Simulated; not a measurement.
# Cu2Se2, revPBE: a self-consistent calculation at fixed positions

Program: an electronic-structure code (development build), plane waves with its own PAW datasets. The cell is a known structure type with other elements put in, at an estimated volume. It was generated, and needn't be a real material.

## Input

Lengths are in Å, energies in eV and positions fractional. Keys for the starting density, mixing and convergence are left out.

```yaml
crystal:
  lattice:
    - [1.934995, 3.351506, 0.0]
    - [-1.934995, 3.351506, 0.0]
    - [0.0, 0.0, 6.348308]
  atoms:
    - { symbol: Cu, position: [0.33333, 0.33334, 0.0] }
    - { symbol: Cu, position: [0.66666, 0.66667, 0.5] }
    - { symbol: Se, position: [0.33333, 0.33334, 0.385] }
    - { symbol: Se, position: [0.66666, 0.66667, 0.885] }
kpoints:
  mp_grid: { grid: [5, 5, 3], shift: [0.0, 0.0, 0.5] }
magnetization:
  spin_polarized: false
scf:
  occupations: { method: fermi_dirac, width: 0.0516 }
  lower_state_search: "off"
hamiltonian:
  pseudopotentials: { kind: paw }
  xc: revpbe
basis:
  ecutwfc: 420
```

## Result

- Free energy: -24204.9505 eV per cell, -6051.2376 eV per atom (its zero depends on the PAW datasets)
- Energy extrapolated to zero smearing: -24204.9410 eV per cell
- Valence electrons: 70
- k-points at the start of the run: 10
- Spin: not polarised

Electrons near each atom are the smooth valence density's integral over a sphere (radii in Å: Cu 1.40, Se 1.40). The spheres may overlap, only waves up to 11 Å⁻¹ are summed, and the values aren't ionic charges.

| Atom | Electrons |
|---|---|
| Cu 1 | 18.65 |
| Cu 2 | 18.65 |
| Se 3 | 15.10 |
| Se 4 | 15.10 |

Long-wave Fourier components of the smooth valence density, as its integral over the cell times exp(-iG·r), in electrons:

| h k l | d, Å | Re | Im |
|---|---|---|---|
| 1 0 0 | 3.352 | -26.8 | 0.00 |
| 0 1 0 | 3.352 | -26.8 | 0.00 |
| 1 1 0 | 3.352 | -26.8 | 0.00 |
| 0 0 2 | 3.174 | 32.5 | 22.3 |
| 1 0 1 | 2.964 | -12.3 | -11.0 |
| 1 0 -1 | 2.964 | 12.3 | -11.0 |
| 0 1 1 | 2.964 | -12.3 | -11.0 |
| 0 1 -1 | 2.964 | 12.3 | -11.0 |
| 1 1 1 | 2.964 | 12.3 | 11.0 |
| 1 1 -1 | 2.964 | -12.3 | 11.0 |
| 0 1 2 | 2.305 | -13.7 | -8.81 |
| 0 1 -2 | 2.305 | -13.7 | 8.81 |
| 1 0 2 | 2.305 | -13.7 | -8.81 |
| 1 0 -2 | 2.305 | -13.7 | 8.81 |

This state isn't known to be the ground state.
